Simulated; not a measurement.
# Hf2Pd4, PBEsol: a self-consistent calculation at fixed positions

Program: an electronic-structure code (development build), plane waves with its own PAW datasets. The cell is a known structure type with other elements put in, at an estimated volume. It was generated, and needn't be a real material.

## Input

Lengths are in Å, energies in eV and positions fractional. Keys for the starting density, mixing and convergence are left out.

```yaml
crystal:
  lattice:
    - [0.0, 3.6633709, 3.6633709]
    - [3.6633709, 0.0, 3.6633709]
    - [3.6633709, 3.6633709, 0.0]
  atoms:
    - { symbol: Hf, position: [0.0, 0.0, 0.0] }
    - { symbol: Hf, position: [0.25, 0.25, 0.25] }
    - { symbol: Pd, position: [0.625, 0.625, 0.625], spin: 1, spin_axis: [0.70711, 0.70711, 0.0] }
    - { symbol: Pd, position: [0.125, 0.625, 0.625], spin: -1, spin_axis: [0.70711, 0.70711, 0.0] }
    - { symbol: Pd, position: [0.625, 0.625, 0.125], spin: 1, spin_axis: [0.70711, 0.70711, 0.0] }
    - { symbol: Pd, position: [0.625, 0.125, 0.625], spin: -1, spin_axis: [0.70711, 0.70711, 0.0] }
kpoints:
  mp_grid: { grid: [4, 4, 4], shift: [0.0, 0.0, 0.0] }
magnetization:
  noncollinear: true
  spin_orbit: false
scf:
  occupations: { method: methfessel_paxton, width: 0.026 }
hamiltonian:
  pseudopotentials: { kind: paw }
  xc: pbesol
basis:
  ecutwfc: 420
```

## Result

- Free energy: -58825.8929 eV per cell, -9804.3155 eV per atom (its zero depends on the PAW datasets)
- Energy extrapolated to zero smearing: -58825.8927 eV per cell
- Valence electrons: 124
- k-points at the start of the run: 13
- Spin: spinor wavefunctions, with every site's spin moment under 0.01 μB

Electrons near each atom are the smooth valence density's integral over a sphere (radii in Å: Hf 1.40, Pd 1.40). The spheres may overlap, only waves up to 11 Å⁻¹ are summed, and the values aren't ionic charges.

| Atom | Electrons |
|---|---|
| Hf 1 | 23.85 |
| Hf 2 | 23.85 |
| Pd 3 | 17.63 |
| Pd 4 | 17.63 |
| Pd 5 | 17.63 |
| Pd 6 | 17.63 |

Long-wave Fourier components of the smooth valence density, as the integral over the cell of the density times exp(-iG·r), in electrons:

| h k l | d, Å | Re | Im |
|---|---|---|---|
| 0 1 0 | 4.230 | 0.49 | -0.49 |
| 1 0 0 | 4.230 | 0.49 | -0.49 |
| 0 0 1 | 4.230 | 0.49 | -0.49 |
| 1 1 1 | 4.230 | 0.49 | 0.49 |
| 0 1 -1 | 2.590 | 31.0 | 0.00 |
| 1 0 -1 | 2.590 | 31.0 | 0.00 |
| 1 2 1 | 2.590 | 31.0 | 0.00 |
| 1 -1 0 | 2.590 | 31.0 | 0.00 |
| 2 1 1 | 2.590 | 31.0 | 0.00 |
| 1 1 2 | 2.590 | 31.0 | 0.00 |
| 1 -1 1 | 2.209 | 25.5 | -25.5 |
| 1 -1 -1 | 2.209 | 25.5 | 25.5 |
| 0 1 2 | 2.209 | 25.5 | 25.5 |
| 0 2 1 | 2.209 | 25.5 | 25.5 |

This state isn't known to be the ground state.
